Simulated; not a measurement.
# BiS4Co3, PBE: a self-consistent calculation at fixed positions

Program: an electronic-structure code (development build), plane waves with its own PAW datasets. The cell is a known structure type with other elements put in, at an estimated volume. It was generated, and needn't be a real material.

## Input

Lengths are in Å, energies in eV and positions fractional. Keys for the starting density, mixing and convergence are left out.

```yaml
crystal:
  lattice:
    - [0.0, 5.28417437, 0.0]
    - [5.28417437, 0.0, 0.0]
    - [2.64208719, 2.64208719, -5.28417437]
  atoms:
    - { symbol: Bi, position: [0.0, 0.0, 0.0] }
    - { symbol: S, position: [0.375, 0.375, 0.75] }
    - { symbol: S, position: [0.625, 0.125, 0.25] }
    - { symbol: S, position: [0.875, 0.875, 0.75] }
    - { symbol: S, position: [0.125, 0.625, 0.25] }
    - { symbol: Co, position: [0.75, 0.25, 0.5], spin: 3, spin_axis: [0.0, 1.0, 0.0] }
    - { symbol: Co, position: [0.25, 0.75, 0.5], spin: 3, spin_axis: [0.0, 1.0, 0.0] }
    - { symbol: Co, position: [0.5, 0.5, 0.0], spin: 3, spin_axis: [0.0, 1.0, 0.0] }
kpoints:
  mp_grid: { grid: [4, 4, 4], shift: [0.0, 0.0, 0.0] }
magnetization:
  noncollinear: true
  spin_orbit: false
scf:
  occupations: { method: fermi_dirac }
hamiltonian:
  pseudopotentials: { kind: paw }
  xc: pbe
basis:
  ecutwfc: 420
```

## Result

The moments were held by a constraint that the input above leaves out: spin_locking {"lock_directions": true}.

- Free energy: -31381.2821 eV per cell, -3922.6603 eV per atom (its zero depends on the PAW datasets)
- Energy extrapolated to zero smearing: -31381.2000 eV per cell
- Valence electrons: 90
- k-points at the start of the run: 13
- Spin: spinor wavefunctions
- Total spin moment of the cell: about (0.0, 6.0, 0.0) μB

Electrons near each atom are the smooth valence density's integral over a sphere (radii in Å: Bi 1.40, S 1.32, Co 1.39). The spheres may overlap, only waves up to 11 Å⁻¹ are summed, and the values aren't ionic charges. The spin moments are the program's own, under a smooth weight round each atom that overlaps its neighbours', so an atom can show some of a neighbour's spin and they needn't add up to the total.

| Atom | Electrons | Spin moment (x, y, z), μB |
|---|---|---|
| Bi 1 | 13.45 | 0.00, 0.02, 0.00 |
| S 2 | 5.64 | 0.00, 0.13, 0.00 |
| S 3 | 5.64 | 0.00, 0.13, 0.00 |
| S 4 | 5.64 | 0.00, 0.13, 0.00 |
| S 5 | 5.64 | 0.00, 0.13, 0.00 |
| Co 6 | 16.73 | 0.00, 1.74, 0.00 |
| Co 7 | 16.73 | 0.00, 1.74, 0.00 |
| Co 8 | 16.76 | 0.00, 1.72, 0.00 |

Long-wave Fourier components of the smooth valence density, as its integral over the cell times exp(-iG·r), in electrons:

| h k l | d, Å | Re | Im |
|---|---|---|---|
| 0 0 1 | 5.284 | -3.51 | 0.00 |
| 0 1 0 | 4.726 | -3.76 | 0.00 |
| 0 1 1 | 4.726 | -3.76 | 0.00 |
| 1 0 0 | 4.726 | -3.76 | 0.00 |
| 1 0 1 | 4.726 | -3.76 | 0.00 |
| 1 1 1 | 3.736 | -4.32 | 0.00 |
| 1 -1 0 | 3.736 | -4.32 | 0.00 |
| 1 -1 1 | 3.051 | 46.0 | 10.8 |
| 1 -1 -1 | 3.051 | 46.0 | -10.8 |
| 1 1 0 | 3.051 | 46.0 | 10.8 |
| 1 1 2 | 3.051 | 46.0 | -10.8 |
| 0 1 2 | 2.931 | -4.83 | 0.00 |
| 1 0 2 | 2.931 | -4.83 | 0.00 |
| 0 1 -1 | 2.931 | -4.83 | 0.00 |
